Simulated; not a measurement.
# Au4Sb4Mg4Pt, a composed functional: a self-consistent calculation at fixed positions

Program: an electronic-structure code (development build), plane waves with its own PAW datasets. The cell is a crystal's, with a point defect. It was generated, and needn't be a real material.

## Input

Lengths are in Å, energies in eV and positions fractional. Keys for the starting density, mixing and convergence are left out.

```yaml
crystal:
  lattice:
    - [7.919547, 0.162971, 0.080715]
    - [0.096273, 4.455726, 0.070698]
    - [0.09451, 0.140131, 9.146683]
  atoms:
    - { symbol: Au, position: [0.233372, 0.214609, 0.366102] }
    - { symbol: Au, position: [0.247294, 0.773883, 0.852823] }
    - { symbol: Au, position: [0.761041, 0.241822, 0.105305] }
    - { symbol: Au, position: [0.732935, 0.736768, 0.610312] }
    - { symbol: Sb, position: [0.015722, 0.270676, 0.68579] }
    - { symbol: Sb, position: [0.428252, 0.747528, 0.17103] }
    - { symbol: Sb, position: [0.531131, 0.257001, 0.816909] }
    - { symbol: Sb, position: [0.968521, 0.757501, 0.313717] }
    - { symbol: Mg, position: [0.142284, 0.221648, 0.049644] }
    - { symbol: Mg, position: [0.367041, 0.741402, 0.554019] }
    - { symbol: Mg, position: [0.665172, 0.240387, 0.440858] }
    - { symbol: Mg, position: [0.865233, 0.73565, 0.927301] }
    - { symbol: Pt, position: [0.982395, 0.329268, 0.448084] }
kpoints:
  mp_grid: { grid: [3, 4, 2], shift: [0.0, 0.0, 0.0] }
magnetization:
  spin_polarized: false
scf:
  occupations: { method: fermi_dirac, width: 0.0112 }
  lower_state_search: "off"
hamiltonian:
  pseudopotentials: { kind: paw }
  xc: { exchange: { rpbe: 0.58, rpw86: 0.42 }, correlation: pbe }
basis:
  ecutwfc: 420
```

## Result

- Free energy: -99085.6285 eV per cell, -7621.9714 eV per atom (its zero depends on the PAW datasets)
- Energy extrapolated to zero smearing: -99085.6268 eV per cell
- Valence electrons: 194
- k-points at the start of the run: 14
- Spin: not polarised

Electrons near each atom are the smooth valence density's integral over a sphere (radii in Å: Au 1.40, Sb 1.40, Mg 1.40, Pt 1.40). The spheres may overlap, only waves up to 11 Å⁻¹ are summed, and the values aren't ionic charges.

| Atom | Electrons |
|---|---|
| Au 1 | 18.25 |
| Au 2 | 17.74 |
| Au 3 | 17.72 |
| Au 4 | 17.78 |
| Sb 5 | 13.36 |
| Sb 6 | 12.86 |
| Sb 7 | 12.84 |
| Sb 8 | 13.33 |
| Mg 9 | 8.74 |
| Mg 10 | 8.73 |
| Mg 11 | 8.91 |
| Mg 12 | 8.74 |
| Pt 13 | 18.09 |

Long-wave Fourier components of the smooth valence density, as its integral over the cell times exp(-iG·r), in electrons:

| h k l | d, Å | Re | Im |
|---|---|---|---|
| 0 0 1 | 9.142 | -15.6 | -2.58 |
| 1 0 0 | 7.913 | 20.3 | 0.71 |
| 1 0 1 | 6.042 | -16.3 | -12.5 |
| 1 0 -1 | 5.926 | -11.0 | 4.57 |
| 0 0 2 | 4.571 | 6.18 | 9.66 |
| 0 1 0 | 4.451 | -2.47 | -12.0 |
| 0 1 1 | 4.051 | -8.13 | 4.15 |
| 1 0 2 | 3.992 | 38.6 | 24.8 |
| 2 0 0 | 3.957 | -13.5 | 5.90 |
| 0 1 -1 | 3.955 | 22.9 | 9.88 |
| 1 1 0 | 3.951 | 0.34 | -22.7 |
| 1 0 -2 | 3.925 | -22.3 | 0.11 |
| 1 -1 0 | 3.812 | -11.4 | 8.30 |
| 1 1 1 | 3.676 | 22.0 | 14.6 |

This state isn't known to be the ground state.
